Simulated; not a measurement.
# F6Cr2K2, a composed functional: a self-consistent calculation at fixed positions

Program: an electronic-structure code (development build), plane waves with its own PAW datasets. The cell is a slab in vacuum. It was generated, and needn't be a real material.

## Input

Lengths are in Å, energies in eV and positions fractional. Keys for the starting density, mixing and convergence are left out.

```yaml
crystal:
  lattice:
    - [5.687773, 0.0, 0.0]
    - [-0.337535, -5.713021, 0.0]
    - [0.0, 0.0, 14.741013]
  atoms:
    - { symbol: F, position: [0.867569, 0.627597, 0.063324] }
    - { symbol: F, position: [0.36885, 0.133518, 0.062617] }
    - { symbol: Cr, position: [0.610157, 0.390914, 0.069504] }
    - { symbol: Cr, position: [0.10921, 0.866597, 0.062995] }
    - { symbol: K, position: [0.616573, 0.870757, 0.209198] }
    - { symbol: K, position: [0.111058, 0.37368, 0.208335] }
    - { symbol: F, position: [0.603195, 0.36782, 0.203038] }
    - { symbol: F, position: [0.888299, 0.118215, 0.066924] }
    - { symbol: F, position: [0.100547, 0.872009, 0.220215] }
    - { symbol: F, position: [0.355938, 0.648377, 0.067826] }
kpoints:
  mp_grid: { grid: [3, 3, 1], shift: [0.5, 0.0, 0.0] }
magnetization:
  spin_polarized: false
scf:
  occupations: { method: fermi_dirac, width: 0.027 }
  lower_state_search: "off"
hamiltonian:
  pseudopotentials: { kind: paw }
  xc: { exchange: r2scan, correlation: pbesol }
basis:
  ecutwfc: 500
```

## Result

- Free energy: -14735.5515 eV per cell, -1473.5552 eV per atom (its zero depends on the PAW datasets)
- Energy extrapolated to zero smearing: -14735.5515 eV per cell
- Valence electrons: 88
- k-points at the start of the run: 5
- Spin: not polarised

Electrons near each atom are the smooth valence density's integral over a sphere (radii in Å: F 0.96, Cr 1.40, K 1.40). The spheres may overlap, only waves up to 11 Å⁻¹ are summed, and the values aren't ionic charges.

| Atom | Electrons |
|---|---|
| F 1 | 6.81 |
| F 2 | 6.77 |
| Cr 3 | 13.42 |
| Cr 4 | 13.57 |
| K 5 | 7.81 |
| K 6 | 7.81 |
| F 7 | 6.75 |
| F 8 | 6.76 |
| F 9 | 6.71 |
| F 10 | 6.78 |

Long-wave Fourier components of the smooth valence density, as its integral over the cell times exp(-iG·r), in electrons:

| h k l | d, Å | Re | Im |
|---|---|---|---|
| 0 0 1 | 14.741 | 58.5 | -52.5 |
| 0 0 2 | 7.370 | 9.99 | -53.1 |
| 0 1 0 | 5.713 | -0.33 | 1.94 |
| 1 0 0 | 5.678 | 1.32 | -0.58 |
| 0 1 1 | 5.327 | -0.02 | 1.64 |
| 0 1 -1 | 5.327 | -1.40 | 0.94 |
| 1 0 1 | 5.298 | 0.66 | -0.85 |
| 1 0 -1 | 5.298 | 0.55 | 0.06 |
| 0 0 3 | 4.914 | -2.32 | -26.9 |
| 0 1 2 | 4.515 | -0.15 | 2.81 |
| 0 1 -2 | 4.515 | -0.30 | -0.64 |
| 1 0 2 | 4.498 | 1.06 | -0.14 |
| 1 0 -2 | 4.498 | -0.14 | -1.41 |
| 1 -1 0 | 4.152 | 3.50 | -21.7 |

This state isn't known to be the ground state.
